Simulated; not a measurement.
# C2PdRb2, PBE: a self-consistent calculation at fixed positions

Program: an electronic-structure code (development build), plane waves with its own PAW datasets. The cell is a known structure type with other elements put in, then strained and with its atoms displaced. It was generated, and needn't be a real material.

## Input

Lengths are in Å, energies in eV and positions fractional. Keys for the starting density, mixing and convergence are left out.

```yaml
crystal:
  lattice:
    - [5.170769, 0.11817, 0.006255]
    - [-2.483046, 4.643077, 0.010609]
    - [0.006087, 0.015435, 5.037109]
  atoms:
    - { symbol: C, position: [0.992661, 0.010743, 0.388892] }
    - { symbol: C, position: [0.997121, 0.006878, 0.634729] }
    - { symbol: Pd, position: [0.996326, 0.992077, 0.993586] }
    - { symbol: Rb, position: [0.311636, 0.628284, 0.255303] }
    - { symbol: Rb, position: [0.680822, 0.3358, 0.750854] }
kpoints:
  mp_grid: { grid: [4, 4, 4], shift: [0.5, 0.0, 0.5] }
magnetization:
  spin_polarized: false
scf:
  occupations: { method: fermi_dirac }
  lower_state_search: "off"
hamiltonian:
  pseudopotentials: { kind: paw }
  xc: pbe
basis:
  ecutwfc: 420
```

## Result

- Free energy: -14008.7100 eV per cell, -2801.7420 eV per atom (its zero depends on the PAW datasets)
- Energy extrapolated to zero smearing: -14008.7100 eV per cell
- Valence electrons: 44
- k-points at the start of the run: 32
- Spin: not polarised

Electrons near each atom are the smooth valence density's integral over a sphere (radii in Å: C 1.06, Pd 1.40, Rb 1.40). The spheres may overlap, only waves up to 11 Å⁻¹ are summed, and the values aren't ionic charges.

| Atom | Electrons |
|---|---|
| C 1 | 4.37 |
| C 2 | 4.55 |
| Pd 3 | 17.86 |
| Rb 4 | 7.48 |
| Rb 5 | 7.49 |

Long-wave Fourier components of the smooth valence density, as its integral over the cell times exp(-iG·r), in electrons:

| h k l | d, Å | Re | Im |
|---|---|---|---|
| 0 0 1 | 5.037 | 10.3 | 0.98 |
| 0 1 0 | 4.699 | 14.1 | -0.47 |
| 1 0 0 | 4.615 | 16.6 | 0.44 |
| 1 -1 0 | 4.445 | 15.3 | 0.69 |
| 0 1 1 | 3.446 | 16.8 | 2.39 |
| 0 1 -1 | 3.426 | 1.39 | -0.95 |
| 1 0 1 | 3.411 | 0.10 | 0.93 |
| 1 0 -1 | 3.395 | 17.8 | -0.25 |
| 1 -1 -1 | 3.334 | 0.51 | -0.90 |
| 1 -1 1 | 3.331 | 17.3 | -0.77 |
| 1 1 0 | 2.733 | 21.8 | 1.63 |
| 1 -2 0 | 2.627 | 20.8 | -1.57 |
| 2 -1 0 | 2.583 | 20.5 | 0.00 |
| 0 0 2 | 2.518 | 3.66 | 1.08 |

This state isn't known to be the ground state.
